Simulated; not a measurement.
# Ti2Se2, PBE: a self-consistent calculation at fixed positions

Program: an electronic-structure code (development build), plane waves with its own PAW datasets. The cell is a known structure type with other elements put in, at an estimated volume. It was generated, and needn't be a real material.

## Input

Lengths are in Å, energies in eV and positions fractional. Keys for the starting density, mixing and convergence are left out.

```yaml
crystal:
  lattice:
    - [5.4668184, 2.7334092, 2.7334092]
    - [2.7334092, 5.4668184, 2.7334092]
    - [2.7334092, 2.7334092, 5.4668184]
  atoms:
    - { symbol: Ti, position: [0.0, 0.0, 0.0], spin: 2.0 }
    - { symbol: Ti, position: [0.5, 0.5, 0.5], spin: 2.0 }
    - { symbol: Se, position: [0.25, 0.25, 0.25] }
    - { symbol: Se, position: [0.75, 0.75, 0.75] }
kpoints:
  mp_grid: { grid: [6, 6, 6], shift: [0.5, 0.5, 0.5] }
magnetization:
  spin_polarized: true
scf:
  occupations: { method: fermi_dirac, width: 0.0376 }
hamiltonian:
  pseudopotentials: { kind: paw }
  xc: pbe
basis:
  ecutwfc: 420
```

## Result

- Free energy: -15940.6986 eV per cell, -3985.1747 eV per atom (its zero depends on the PAW datasets)
- Energy extrapolated to zero smearing: -15940.6825 eV per cell
- Valence electrons: 56
- k-points at the start of the run: 108 (the crystal's symmetry wasn't imposed)
- Spin: collinear
- Total spin moment of the cell: about 0.0 μB

Electrons near each atom are the smooth valence density's integral over a sphere (radii in Å: Ti 1.40, Se 1.40). The spheres may overlap, only waves up to 11 Å⁻¹ are summed, and the values aren't ionic charges. The spin moments are the program's own, from other spheres that don't overlap.

| Atom | Electrons | Spin moment, μB |
|---|---|---|
| Ti 1 | 10.67 | -1.22 |
| Ti 2 | 10.67 | 1.22 |
| Se 3 | 15.21 | 0.00 |
| Se 4 | 15.21 | 0.00 |

Long-wave Fourier components of the smooth valence density, as the integral over the cell of the density times exp(-iG·r), in electrons:

| h k l | d, Å | Re | Im |
|---|---|---|---|
| 2 2 2 | 3.156 | -7.35 | 0.00 |
| 0 1 1 | 3.156 | -7.36 | 0.00 |
| 1 0 1 | 3.156 | -7.36 | 0.00 |
| 1 1 0 | 3.156 | -7.36 | 0.00 |
| 1 1 2 | 2.733 | 33.9 | 0.00 |
| 1 2 1 | 2.733 | 33.9 | 0.00 |
| 2 1 1 | 2.733 | 33.9 | 0.00 |
| 2 3 3 | 1.933 | 24.4 | 0.00 |
| 3 2 3 | 1.933 | 24.4 | 0.00 |
| 0 1 -1 | 1.933 | 24.4 | 0.00 |
| 1 0 -1 | 1.933 | 24.4 | 0.00 |
| 1 -1 0 | 1.933 | 24.4 | 0.00 |
| 3 3 2 | 1.933 | 24.4 | 0.00 |
| 3 3 4 | 1.648 | -5.20 | 0.00 |

This state isn't known to be the ground state.
